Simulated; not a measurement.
# F3KMn, r2SCAN with spin-orbit coupling: a self-consistent calculation at fixed positions

Program: an electronic-structure code (development build), plane waves with its own PAW datasets. The cell is strained, with displaced atoms. It was generated, and needn't be a real material.

## Input

Lengths are in Å, energies in eV and positions fractional. Keys for the starting density, mixing and convergence are left out.

```yaml
crystal:
  lattice:
    - [4.207012, -0.056134, -0.011511]
    - [-0.056134, 4.205815, 0.004527]
    - [-0.011511, 0.004527, 4.185068]
  atoms:
    - { symbol: F, position: [0.500141, 0.024204, 0.99361] }
    - { symbol: F, position: [0.975784, 0.465352, 0.990109] }
    - { symbol: F, position: [0.008524, 0.031269, 0.478145] }
    - { symbol: K, position: [0.511666, 0.505453, 0.509955] }
    - { symbol: Mn, position: [0.016377, 0.007476, 0.044194], spin: 4.5, spin_axis: [0.99991, -0.01334, -0.00274] }
kpoints:
  mp_grid: { grid: [4, 4, 4], shift: [0.0, 0.5, 0.0] }
magnetization:
  noncollinear: true
  spin_orbit: true
scf:
  occupations: { method: fermi_dirac, width: 0.0703 }
hamiltonian:
  pseudopotentials: { kind: paw_fr }
  xc: r2scan
basis:
  ecutwfc: 500
```

## Result

- Free energy: -7879.6768 eV per cell, -1575.9354 eV per atom (its zero depends on the PAW datasets)
- Energy extrapolated to zero smearing: -7879.6768 eV per cell
- Valence electrons: 45
- k-points at the start of the run: 64
- Spin: spinor wavefunctions
- Total spin moment of the cell: about (5.0, -0.1, 0.0) μB

Electrons near each atom are the smooth valence density's integral over a sphere (radii in Å: F 0.96, K 1.40, Mn 1.40). The spheres may overlap, only waves up to 11 Å⁻¹ are summed, and the values aren't ionic charges. The spin moments are the program's own, under a smooth weight round each atom that overlaps its neighbours', so an atom can show some of a neighbour's spin and they needn't add up to the total.

| Atom | Electrons | Spin moment (x, y, z), μB |
|---|---|---|
| F 1 | 6.75 | 0.31, 0.00, 0.00 |
| F 2 | 6.76 | 0.34, -0.01, 0.00 |
| F 3 | 6.79 | 0.46, -0.01, 0.00 |
| K 4 | 7.81 | 0.00, 0.00, 0.00 |
| Mn 5 | 14.57 | 4.30, -0.06, -0.01 |

Long-wave Fourier components of the smooth valence density, as its integral over the cell times exp(-iG·r), in electrons:

| h k l | d, Å | Re | Im |
|---|---|---|---|
| 1 0 0 | 4.206 | 11.8 | -0.13 |
| 0 1 0 | 4.205 | 11.8 | -3.91 |
| 0 0 1 | 4.185 | 11.5 | -3.10 |
| 1 -1 0 | 3.014 | 9.85 | -0.47 |
| 1 0 -1 | 2.975 | 9.69 | 3.52 |
| 0 1 1 | 2.969 | 9.38 | -5.59 |
| 0 1 -1 | 2.963 | 9.73 | 2.40 |
| 1 0 1 | 2.958 | 8.85 | -4.01 |
| 1 1 0 | 2.935 | 9.79 | -4.57 |
| 1 -1 -1 | 2.452 | -9.69 | 1.97 |
| 1 -1 1 | 2.440 | -9.70 | -4.83 |
| 1 1 -1 | 2.405 | -8.75 | 2.61 |
| 1 1 1 | 2.400 | -9.57 | -3.99 |
| 2 0 0 | 2.103 | 23.6 | -1.31 |

This state isn't known to be the ground state.
